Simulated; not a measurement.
# YRbSe2, r2SCAN: a self-consistent calculation at fixed positions

Program: an electronic-structure code (development build), plane waves with its own PAW datasets. The cell is a known structure type with other elements put in, at an estimated volume. It was generated, and needn't be a real material.

## Input

Lengths are in Å, energies in eV and positions fractional. Keys for the starting density, mixing and convergence are left out.

```yaml
crystal:
  lattice:
    - [4.136525, 0.0, 0.0]
    - [-2.068263, 3.582343, 0.0]
    - [-2.068263, 1.194114, 7.782219]
  atoms:
    - { symbol: "Y", position: [0.5, 0.5, 0.5] }
    - { symbol: Rb, position: [0.0, 0.0, 0.0] }
    - { symbol: Se, position: [0.2309, 0.7691, 0.6927] }
    - { symbol: Se, position: [0.7691, 0.2309, 0.3073] }
kpoints:
  mp_grid: { grid: [5, 5, 3], shift: [0.5, 0.5, 0.5] }
magnetization:
  spin_polarized: false
scf:
  occupations: { method: fermi_dirac }
  lower_state_search: "off"
hamiltonian:
  pseudopotentials: { kind: paw }
  xc: r2scan
basis:
  ecutwfc: 500
```

## Result

- Free energy: -18102.0355 eV per cell, -4525.5089 eV per atom (its zero depends on the PAW datasets)
- Energy extrapolated to zero smearing: -18102.0355 eV per cell
- Valence electrons: 52
- k-points at the start of the run: 24
- Spin: not polarised

Electrons near each atom are the smooth valence density's integral over a sphere (radii in Å: Y 1.40, Rb 1.40, Se 1.40). The spheres may overlap, only waves up to 11 Å⁻¹ are summed, and the values aren't ionic charges.

| Atom | Electrons |
|---|---|
| Y 1 | 8.81 |
| Rb 2 | 7.49 |
| Se 3 | 15.21 |
| Se 4 | 15.21 |

Long-wave Fourier components of the smooth valence density, as its integral over the cell times exp(-iG·r), in electrons:

| h k l | d, Å | Re | Im |
|---|---|---|---|
| 0 0 1 | 7.782 | -12.4 | 0.00 |
| 0 0 2 | 3.891 | -7.01 | 0.00 |
| 1 -1 -1 | 3.541 | 1.82 | 0.00 |
| 1 0 0 | 3.541 | 1.82 | 0.00 |
| 0 1 0 | 3.541 | 1.82 | 0.00 |
| 1 -1 0 | 3.425 | -12.3 | 0.00 |
| 0 1 1 | 3.425 | -12.3 | 0.00 |
| 1 0 -1 | 3.425 | -12.3 | 0.00 |
| 1 -1 -2 | 3.053 | 29.3 | 0.00 |
| 0 1 -1 | 3.053 | 29.3 | 0.00 |
| 1 0 1 | 3.053 | 29.3 | 0.00 |
| 1 0 -2 | 2.842 | 10.9 | 0.00 |
| 1 -1 1 | 2.842 | 10.9 | 0.00 |
| 0 1 2 | 2.842 | 10.9 | 0.00 |

This state isn't known to be the ground state.
